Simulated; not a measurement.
# Au2In4Yb2, r2SCAN: a self-consistent calculation at fixed positions

Program: an electronic-structure code (development build), plane waves with its own PAW datasets. The cell is strained, with displaced atoms. It was generated, and needn't be a real material.

## Input

Lengths are in Å, energies in eV and positions fractional. Keys for the starting density, mixing and convergence are left out.

```yaml
crystal:
  lattice:
    - [4.560736, 0.088109, 0.088356]
    - [2.176353, -5.291197, 0.186446]
    - [-0.146363, 0.199629, -7.616442]
  atoms:
    - { symbol: Au, position: [0.784053, 0.405009, 0.787043] }
    - { symbol: Au, position: [0.225164, 0.523059, 0.248357] }
    - { symbol: In, position: [0.323421, 0.243, 0.961276] }
    - { symbol: In, position: [0.583273, 0.769246, 0.457649] }
    - { symbol: In, position: [0.549747, 0.672601, 0.082353] }
    - { symbol: In, position: [0.416517, 0.192381, 0.584642] }
    - { symbol: Yb, position: [0.069124, 0.847971, 0.802506] }
    - { symbol: Yb, position: [0.936009, 0.193001, 0.24515] }
kpoints:
  mp_grid: { grid: [4, 4, 3], shift: [0.0, 0.0, 0.5] }
magnetization:
  spin_polarized: false
scf:
  occupations: { method: fermi_dirac, width: 0.0281 }
  lower_state_search: standard
hamiltonian:
  pseudopotentials: { kind: paw }
  xc: r2scan
basis:
  ecutwfc: 500
```

## Result

- Free energy: -76387.6606 eV per cell, -9548.4576 eV per atom (its zero depends on the PAW datasets)
- Energy extrapolated to zero smearing: -76387.6541 eV per cell
- Valence electrons: 138
- k-points at the start of the run: 26
- Spin: not polarised

Electrons near each atom are the smooth valence density's integral over a sphere (radii in Å: Au 1.40, In 1.40, Yb 1.40). The spheres may overlap, only waves up to 11 Å⁻¹ are summed, and the values aren't ionic charges.

| Atom | Electrons |
|---|---|
| Au 1 | 17.99 |
| Au 2 | 18.15 |
| In 3 | 11.73 |
| In 4 | 11.61 |
| In 5 | 11.80 |
| In 6 | 11.65 |
| Yb 7 | 22.04 |
| Yb 8 | 22.13 |

Long-wave Fourier components of the smooth valence density, as its integral over the cell times exp(-iG·r), in electrons:

| h k l | d, Å | Re | Im |
|---|---|---|---|
| 0 0 1 | 7.604 | 12.3 | -1.76 |
| 0 1 0 | 5.327 | -9.56 | -9.91 |
| 0 1 -1 | 4.478 | 2.33 | -11.4 |
| 0 1 1 | 4.256 | -15.9 | 9.59 |
| 1 0 0 | 4.251 | 10.6 | -6.45 |
| 1 1 0 | 4.129 | 14.9 | -10.5 |
| 0 0 2 | 3.802 | -34.7 | 9.33 |
| 1 0 -1 | 3.736 | 15.1 | -6.12 |
| 1 1 -1 | 3.719 | 16.9 | -5.25 |
| 1 0 1 | 3.686 | 3.89 | -4.24 |
| 1 1 1 | 3.544 | 5.38 | 0.41 |
| 0 1 -2 | 3.177 | 15.4 | 6.39 |
| 0 1 2 | 3.018 | 0.78 | 11.5 |
| 1 1 -2 | 2.880 | -36.2 | -8.81 |

This state isn't known to be the ground state.
